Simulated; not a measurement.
# F6Tl2KCr, PBE: a self-consistent calculation at fixed positions

Program: an electronic-structure code (development build), plane waves with its own PAW datasets. The cell is a known structure type with other elements put in, then strained and with its atoms displaced. It was generated, and needn't be a real material.

## Input

Lengths are in Å, energies in eV and positions fractional. Keys for the starting density, mixing and convergence are left out.

```yaml
crystal:
  lattice:
    - [0.018057, 4.297373, 4.201943]
    - [4.203729, 0.043116, 4.176883]
    - [4.250923, 4.319507, -0.004078]
  atoms:
    - { symbol: F, position: [0.741811, 0.314801, 0.168203] }
    - { symbol: F, position: [0.223987, 0.75262, 0.230198] }
    - { symbol: F, position: [0.209611, 0.785839, 0.708807] }
    - { symbol: F, position: [0.812638, 0.155402, 0.797235] }
    - { symbol: F, position: [0.234463, 0.228108, 0.776899] }
    - { symbol: F, position: [0.731584, 0.816544, 0.199419] }
    - { symbol: Tl, position: [0.214722, 0.278695, 0.199226] }
    - { symbol: Tl, position: [0.767875, 0.803769, 0.746305] }
    - { symbol: K, position: [0.513288, 0.463001, 0.521622] }
    - { symbol: Cr, position: [0.014554, 0.003098, 0.967784] }
kpoints:
  mp_grid: { grid: [4, 4, 4], shift: [0.0, 0.5, 0.0] }
magnetization:
  spin_polarized: false
scf:
  occupations: { method: gaussian, width: 0.1263 }
  lower_state_search: "off"
hamiltonian:
  pseudopotentials: { kind: paw }
  xc: pbe
total_charge: 2
basis:
  ecutwfc: 420
```

## Result

- Free energy: -32669.0259 eV per cell, -3266.9026 eV per atom (its zero depends on the PAW datasets)
- Energy extrapolated to zero smearing: -32668.9783 eV per cell
- Valence electrons: 89
- k-points at the start of the run: 32
- Spin: not polarised

Electrons near each atom are the smooth valence density's integral over a sphere (radii in Å: F 0.96, Tl 1.40, K 1.40, Cr 1.40). The spheres may overlap, only waves up to 11 Å⁻¹ are summed, and the values aren't ionic charges.

| Atom | Electrons |
|---|---|
| F 1 | 6.58 |
| F 2 | 6.57 |
| F 3 | 6.62 |
| F 4 | 6.78 |
| F 5 | 6.65 |
| F 6 | 6.60 |
| Tl 7 | 10.99 |
| Tl 8 | 10.98 |
| K 9 | 8.11 |
| Cr 10 | 14.47 |

Long-wave Fourier components of the smooth valence density, as its integral over the cell times exp(-iG·r), in electrons:

| h k l | d, Å | Re | Im |
|---|---|---|---|
| 0 0 1 | 4.914 | 14.3 | 4.13 |
| 1 1 1 | 4.907 | -1.32 | 1.17 |
| 1 0 0 | 4.881 | 12.2 | -0.54 |
| 0 1 0 | 4.842 | 12.0 | -1.18 |
| 1 0 1 | 4.287 | 12.1 | 6.60 |
| 0 1 1 | 4.218 | 11.4 | 4.91 |
| 1 1 0 | 4.191 | 12.1 | 3.88 |
| 1 1 2 | 3.030 | 17.3 | -1.39 |
| 2 1 1 | 3.004 | 15.4 | 2.52 |
| 0 1 -1 | 2.989 | 16.2 | -14.2 |
| 1 -1 0 | 2.984 | 18.9 | 3.16 |
| 1 0 -1 | 2.983 | 17.3 | -2.14 |
| 1 2 1 | 2.963 | 14.5 | 4.31 |
| 2 1 2 | 2.588 | 2.59 | 4.09 |

This state isn't known to be the ground state.
